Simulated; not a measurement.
# Ba4Hg2Ge4, a composed functional: a self-consistent calculation at fixed positions

Program: an electronic-structure code (development build), plane waves with its own PAW datasets. The cell is a known structure type with other elements put in, then strained and with its atoms displaced. It was generated, and needn't be a real material.

## Input

Lengths are in Å, energies in eV and positions fractional. Keys for the starting density, mixing and convergence are left out.

```yaml
crystal:
  lattice:
    - [4.602257, -0.000588, -0.000186]
    - [2.302243, -8.72486, 0.000399]
    - [0.000326, 0.000455, -8.049687]
  atoms:
    - { symbol: Ba, position: [0.276438, 0.415048, 0.398053] }
    - { symbol: Ba, position: [0.686911, 0.591748, 0.902011] }
    - { symbol: Ba, position: [0.447291, 0.081594, 0.724484] }
    - { symbol: Ba, position: [0.535707, 0.928131, 0.230203] }
    - { symbol: Hg, position: [0.103734, 0.801033, 0.576688] }
    - { symbol: Hg, position: [0.900506, 0.186275, 0.086457] }
    - { symbol: Ge, position: [0.061505, 0.875724, 0.929669] }
    - { symbol: Ge, position: [0.927114, 0.124748, 0.43703] }
    - { symbol: Ge, position: [0.313361, 0.337558, 0.000488] }
    - { symbol: Ge, position: [0.675335, 0.662285, 0.507021] }
kpoints:
  mp_grid: { grid: [4, 2, 3], shift: [0.5, 0.5, 0.0] }
magnetization:
  spin_polarized: false
scf:
  occupations: { method: gaussian, width: 0.2645 }
  lower_state_search: "off"
hamiltonian:
  pseudopotentials: { kind: paw }
  xc: { exchange: r2scan, correlation: pbesol }
basis:
  ecutwfc: 500
```

## Result

- Free energy: -68819.5471 eV per cell, -6881.9547 eV per atom (its zero depends on the PAW datasets)
- Energy extrapolated to zero smearing: -68819.3837 eV per cell
- Valence electrons: 136
- k-points at the start of the run: 12
- Spin: not polarised

Electrons near each atom are the smooth valence density's integral over a sphere (radii in Å: Ba 1.40, Hg 1.40, Ge 1.40). The spheres may overlap, only waves up to 11 Å⁻¹ are summed, and the values aren't ionic charges.

| Atom | Electrons |
|---|---|
| Ba 1 | 7.36 |
| Ba 2 | 7.37 |
| Ba 3 | 7.42 |
| Ba 4 | 7.42 |
| Hg 5 | 18.66 |
| Hg 6 | 18.63 |
| Ge 7 | 12.81 |
| Ge 8 | 12.83 |
| Ge 9 | 12.88 |
| Ge 10 | 12.93 |

Long-wave Fourier components of the smooth valence density, as its integral over the cell times exp(-iG·r), in electrons:

| h k l | d, Å | Re | Im |
|---|---|---|---|
| 0 1 0 | 8.725 | 18.9 | 0.33 |
| 0 0 1 | 8.050 | -0.97 | -0.10 |
| 0 1 -1 | 5.917 | 22.3 | -25.8 |
| 0 1 1 | 5.916 | -21.0 | -27.6 |
| 1 1 0 | 4.450 | 21.2 | 0.44 |
| 1 0 0 | 4.450 | 22.7 | -0.89 |
| 0 2 0 | 4.362 | -22.4 | -2.54 |
| 0 0 2 | 4.025 | 46.6 | -3.24 |
| 1 1 1 | 3.895 | -7.17 | 3.28 |
| 1 1 -1 | 3.895 | 6.72 | 3.80 |
| 1 0 1 | 3.895 | 8.86 | -5.74 |
| 1 0 -1 | 3.894 | -9.06 | -3.99 |
| 0 2 -1 | 3.836 | 6.40 | 18.1 |
| 0 2 1 | 3.835 | -3.55 | 15.9 |

This state isn't known to be the ground state.
